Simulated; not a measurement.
# Fe2Cl4, PBE +U: a self-consistent calculation at fixed positions

Program: an electronic-structure code (development build), plane waves with its own PAW datasets. The cell is a known structure type with other elements put in, at an estimated volume. It was generated, and needn't be a real material.

## Input

Lengths are in Å, energies in eV and positions fractional. Keys for the starting density, mixing and convergence are left out.

```yaml
crystal:
  lattice:
    - [6.02199138, 0.0, 0.0]
    - [0.0, 6.02199138, 0.0]
    - [0.0, 0.0, 3.95856613]
  atoms:
    - { symbol: Fe, position: [0.0, 0.0, 0.0], spin: 4.0 }
    - { symbol: Fe, position: [0.5, 0.5, 0.5], spin: -4.0 }
    - { symbol: Cl, position: [0.304, 0.304, 0.0] }
    - { symbol: Cl, position: [0.696, 0.696, 0.0] }
    - { symbol: Cl, position: [0.804, 0.196, 0.5] }
    - { symbol: Cl, position: [0.196, 0.804, 0.5] }
kpoints:
  mp_grid: { grid: [3, 3, 5], shift: [0.0, 0.0, 0.0] }
magnetization:
  spin_polarized: true
scf:
  occupations: { method: fermi_dirac, width: 0.0488 }
hamiltonian:
  pseudopotentials: { kind: paw }
  xc: pbe
  hubbard:
    sites: [{ species: Fe, l: d, u_eff: 1.93 }]
    projectors: all-electron-ortho-atomic
basis:
  ecutwfc: 420
```

## Result

- Free energy: -13281.8724 eV per cell, -2213.6454 eV per atom (its zero depends on the PAW datasets)
- Energy extrapolated to zero smearing: -13281.8724 eV per cell
- Valence electrons: 60
- k-points at the start of the run: 12
- Spin: collinear
- Total spin moment of the cell: about 0.0 μB

Electrons near each atom are the smooth valence density's integral over a sphere (radii in Å: Fe 1.40, Cl 1.28). The spheres may overlap, only waves up to 11 Å⁻¹ are summed, and the values aren't ionic charges. The spin moments are the program's own, from other spheres that don't overlap.

| Atom | Electrons | Spin moment, μB |
|---|---|---|
| Fe 1 | 14.80 | 3.58 |
| Fe 2 | 14.80 | -3.58 |
| Cl 3 | 6.21 | -0.02 |
| Cl 4 | 6.21 | -0.02 |
| Cl 5 | 6.21 | 0.02 |
| Cl 6 | 6.21 | 0.02 |

Long-wave Fourier components of the smooth valence density, as the integral over the cell of the density times exp(-iG·r), in electrons:

| h k l | d, Å | Re | Im |
|---|---|---|---|
| 1 1 0 | 4.258 | 28.2 | 0.00 |
| 1 -1 0 | 4.258 | 28.2 | 0.00 |
| 0 1 1 | 3.308 | 18.3 | 0.00 |
| 0 1 -1 | 3.308 | 18.3 | 0.00 |
| 1 0 1 | 3.308 | 18.3 | 0.00 |
| 1 0 -1 | 3.308 | 18.3 | 0.00 |
| 0 2 0 | 3.011 | 11.7 | 0.00 |
| 2 0 0 | 3.011 | 11.7 | 0.00 |
| 1 1 1 | 2.899 | -11.8 | 0.00 |
| 1 1 -1 | 2.899 | -11.8 | 0.00 |
| 1 -1 1 | 2.899 | 11.8 | 0.00 |
| 1 -1 -1 | 2.899 | 11.8 | 0.00 |
| 1 2 0 | 2.693 | 7.16 | 0.00 |
| 1 -2 0 | 2.693 | -7.16 | 0.00 |

This state isn't known to be the ground state.
